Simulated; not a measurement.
# Sb6Co3, a composed functional +U: a self-consistent calculation at fixed positions

Program: an electronic-structure code (development build), plane waves with its own PAW datasets. The cell is a known structure type with other elements put in, at an estimated volume. It was generated, and needn't be a real material.

## Input

Lengths are in Å, energies in eV and positions fractional. Keys for the starting density, mixing and convergence are left out.

```yaml
crystal:
  lattice:
    - [0.0, 3.37627922, 0.0]
    - [2.88740417, -1.68813911, 6.19034569]
    - [6.10024604, 0.0, -6.19034569]
  atoms:
    - { symbol: Sb, position: [0.297, 0.594, 0.3792] }
    - { symbol: Sb, position: [0.703, 0.406, 0.6208] }
    - { symbol: Sb, position: [0.9961, 0.9922, 0.6902] }
    - { symbol: Sb, position: [0.0039, 0.0078, 0.3098] }
    - { symbol: Sb, position: [0.6497, 0.2994, 0.0096] }
    - { symbol: Sb, position: [0.3503, 0.7006, 0.9904] }
    - { symbol: Co, position: [0.6397, 0.2794, 0.2912] }
    - { symbol: Co, position: [0.3603, 0.7206, 0.7088] }
    - { symbol: Co, position: [0.0, 0.0, 0.0] }
kpoints:
  mp_grid: { grid: [6, 3, 3], shift: [0.5, 0.0, 0.0] }
magnetization:
  spin_polarized: false
scf:
  occupations: { method: fermi_dirac }
  lower_state_search: "off"
hamiltonian:
  pseudopotentials: { kind: paw }
  xc: { exchange: r2scan, correlation: pbe }
  hubbard:
    projectors: all-electron-ortho-atomic
    sites: [{ species: Co, l: d, u_eff: 3.37 }]
basis:
  ecutwfc: 500
```

## Result

- Free energy: -54375.7432 eV per cell, -6041.7492 eV per atom (its zero depends on the PAW datasets)
- Energy extrapolated to zero smearing: -54375.6555 eV per cell
- Valence electrons: 141
- k-points at the start of the run: 27
- Spin: not polarised

Electrons near each atom are the smooth valence density's integral over a sphere (radii in Å: Sb 1.40, Co 1.39). The spheres may overlap, only waves up to 11 Å⁻¹ are summed, and the values aren't ionic charges.

| Atom | Electrons |
|---|---|
| Sb 1 | 13.07 |
| Sb 2 | 13.07 |
| Sb 3 | 13.12 |
| Sb 4 | 13.12 |
| Sb 5 | 13.14 |
| Sb 6 | 13.14 |
| Co 7 | 16.92 |
| Co 8 | 16.92 |
| Co 9 | 16.77 |

Eigenvalues of the Hubbard occupation matrices (for one spin):

- Co 7 3d: 0.68 0.69 0.86 0.90 0.94
- Co 8 3d: 0.68 0.69 0.86 0.90 0.94
- Co 9 3d: 0.66 0.71 0.89 0.89 0.94

Long-wave Fourier components of the smooth valence density, as the integral over the cell of the density times exp(-iG·r), in electrons:

| h k l | d, Å | Re | Im |
|---|---|---|---|
| 0 0 1 | 8.145 | 5.35 | 0.00 |
| 0 1 0 | 6.402 | 6.45 | 0.00 |
| 0 1 -1 | 6.190 | 38.2 | 0.00 |
| 0 1 1 | 4.350 | -7.06 | 0.00 |
| 0 1 -2 | 4.155 | -4.64 | 0.00 |
| 0 0 2 | 4.073 | -3.79 | 0.00 |
| 0 2 -1 | 3.412 | -4.31 | 0.00 |
| 1 0 0 | 3.265 | -1.44 | 0.00 |
| 1 -1 0 | 3.265 | -1.44 | 0.00 |
| 0 2 0 | 3.201 | -0.94 | 0.00 |
| 1 0 -1 | 3.128 | -4.09 | 0.00 |
| 1 -1 1 | 3.128 | -4.09 | 0.00 |
| 0 2 -2 | 3.095 | -8.08 | 0.00 |
| 0 1 2 | 2.995 | -1.11 | 0.00 |

This state isn't known to be the ground state. Spin polarisation was switched off, and a magnetic state may lie much lower.
